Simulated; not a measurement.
# Cl8Pa2, a composed functional +U: a self-consistent calculation at fixed positions

Program: an electronic-structure code (development build), plane waves with its own PAW datasets. The cell is strained, with displaced atoms. It was generated, and needn't be a real material.

## Input

Lengths are in Å, energies in eV and positions fractional. Keys for the starting density, mixing and convergence are left out.

```yaml
crystal:
  lattice:
    - [-4.286258, 4.207969, 3.527783]
    - [4.162358, -4.422227, 3.628962]
    - [4.372308, 4.508276, -3.767702]
  atoms:
    - { symbol: Cl, position: [0.376704, 0.836181, 0.54263] }
    - { symbol: Cl, position: [0.7755, 0.756381, 0.396258] }
    - { symbol: Cl, position: [0.708819, 0.770884, 0.925517] }
    - { symbol: Cl, position: [0.80735, 0.396501, 0.047568] }
    - { symbol: Cl, position: [0.672933, 0.226917, 0.465042] }
    - { symbol: Cl, position: [0.212145, 0.666658, 0.934913] }
    - { symbol: Cl, position: [0.273481, 0.208793, 0.102859] }
    - { symbol: Cl, position: [0.232907, 0.268705, 0.599342] }
    - { symbol: Pa, position: [0.101149, 0.86687, 0.241047] }
    - { symbol: Pa, position: [0.888381, 0.129604, 0.716864] }
kpoints:
  mp_grid: { grid: [4, 4, 3], shift: [0.0, 0.0, 0.0] }
magnetization:
  spin_polarized: false
scf:
  occupations: { method: methfessel_paxton, width: 0.0311 }
  lower_state_search: "off"
hamiltonian:
  pseudopotentials: { kind: paw }
  xc:
    exchange: { pbe: { weight: 1.0, kappa: 1.222, mu: 0.2508 } }
    correlation: lda
  hubbard:
    projectors: all-electron-ortho-atomic
    sites: [{ species: Pa, l: f, u_eff: 7.14 }]
basis:
  ecutwfc: 420
```

## Result

- Free energy: -36537.1708 eV per cell, -3653.7171 eV per atom (its zero depends on the PAW datasets)
- Energy extrapolated to zero smearing: -36537.1711 eV per cell
- Valence electrons: 82
- k-points at the start of the run: 26
- Spin: not polarised

Electrons near each atom are the smooth valence density's integral over a sphere (radii in Å: Cl 1.28, Pa 1.40). The spheres may overlap, only waves up to 11 Å⁻¹ are summed, and the values aren't ionic charges.

| Atom | Electrons |
|---|---|
| Cl 1 | 6.35 |
| Cl 2 | 6.42 |
| Cl 3 | 6.29 |
| Cl 4 | 6.37 |
| Cl 5 | 6.37 |
| Cl 6 | 6.31 |
| Cl 7 | 6.30 |
| Cl 8 | 6.39 |
| Pa 9 | 9.43 |
| Pa 10 | 9.77 |

Eigenvalues of the Hubbard occupation matrices (for one spin):

- Pa 9 5f: 0.02 0.03 0.03 0.04 0.05 0.06 0.35
- Pa 10 5f: 0.01 0.01 0.02 0.02 0.03 0.03 0.82

Long-wave Fourier components of the smooth valence density, as its integral over the cell times exp(-iG·r), in electrons:

| h k l | d, Å | Re | Im |
|---|---|---|---|
| 0 0 1 | 6.149 | -1.30 | -0.20 |
| 1 -1 0 | 6.037 | 1.94 | -1.27 |
| 0 1 -1 | 5.684 | -18.1 | 4.81 |
| 1 0 -1 | 5.568 | 9.75 | -0.84 |
| 0 1 0 | 5.391 | 10.1 | 0.86 |
| 1 0 0 | 5.375 | 9.77 | 1.28 |
| 1 -1 1 | 4.352 | -19.1 | -5.33 |
| 1 -1 -1 | 4.265 | 20.2 | -1.08 |
| 1 1 -1 | 3.573 | -3.43 | -2.43 |
| 0 1 -2 | 3.527 | 8.63 | 3.36 |
| 1 0 -2 | 3.475 | 0.38 | 4.05 |
| 1 -2 1 | 3.439 | 0.40 | -1.12 |
| 2 -1 -1 | 3.363 | 1.31 | -0.14 |
| 1 -2 0 | 3.351 | 1.99 | 2.02 |

A later search on this cell and these settings reached a lower state, so the state above isn't the ground state.
